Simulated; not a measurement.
# K2Br2Ag2, PBE: a self-consistent calculation at fixed positions

Program: an electronic-structure code (development build), plane waves with its own PAW datasets. The cell is a known structure type with other elements put in, at an estimated volume. It was generated, and needn't be a real material.

## Input

Lengths are in Å, energies in eV and positions fractional. Keys for the starting density, mixing and convergence are left out.

```yaml
crystal:
  lattice:
    - [2.351053, 4.072143, 0.0]
    - [-2.351053, 4.072143, 0.0]
    - [0.0, 0.0, 9.232695]
  atoms:
    - { symbol: K, position: [0.0, 0.0, 0.0] }
    - { symbol: K, position: [0.0, 0.0, 0.5] }
    - { symbol: Br, position: [0.3333, 0.3334, 0.25] }
    - { symbol: Br, position: [0.6666, 0.6667, 0.75] }
    - { symbol: Ag, position: [0.3333, 0.3334, 0.75] }
    - { symbol: Ag, position: [0.6666, 0.6667, 0.25] }
kpoints:
  mp_grid: { grid: [5, 5, 2], shift: [0.0, 0.0, 0.0] }
magnetization:
  spin_polarized: false
scf:
  occupations: { method: fermi_dirac, width: 0.0822 }
  lower_state_search: "off"
hamiltonian:
  pseudopotentials: { kind: paw }
  xc: pbe
basis:
  ecutwfc: 420
```

## Result

- Free energy: -23825.3909 eV per cell, -3970.8985 eV per atom (its zero depends on the PAW datasets)
- Energy extrapolated to zero smearing: -23825.3506 eV per cell
- Valence electrons: 70
- k-points at the start of the run: 18
- Spin: not polarised

Electrons near each atom are the smooth valence density's integral over a sphere (radii in Å: K 1.40, Br 1.40, Ag 1.40). The spheres may overlap, only waves up to 11 Å⁻¹ are summed, and the values aren't ionic charges.

| Atom | Electrons |
|---|---|
| K 1 | 7.83 |
| K 2 | 7.83 |
| Br 3 | 6.10 |
| Br 4 | 6.10 |
| Ag 5 | 18.03 |
| Ag 6 | 18.03 |

Long-wave Fourier components of the smooth valence density, as its integral over the cell times exp(-iG·r), in electrons:

| h k l | d, Å | Re | Im |
|---|---|---|---|
| 0 0 2 | 4.616 | -28.0 | 0.00 |
| 0 1 0 | 4.072 | -6.83 | 0.01 |
| 1 0 0 | 4.072 | -6.83 | -0.01 |
| 1 1 0 | 4.072 | -6.82 | 0.00 |
| 0 1 1 | 3.726 | 18.2 | -0.01 |
| 0 1 -1 | 3.726 | -18.2 | 0.01 |
| 1 0 1 | 3.726 | 18.2 | 0.01 |
| 1 0 -1 | 3.726 | -18.2 | -0.01 |
| 1 1 1 | 3.726 | -18.2 | 0.00 |
| 1 1 -1 | 3.726 | 18.2 | 0.00 |
| 0 1 2 | 3.054 | 26.0 | 0.00 |
| 0 1 -2 | 3.054 | 26.0 | 0.00 |
| 1 0 2 | 3.054 | 26.0 | 0.00 |
| 1 0 -2 | 3.054 | 26.0 | 0.00 |

This state isn't known to be the ground state.
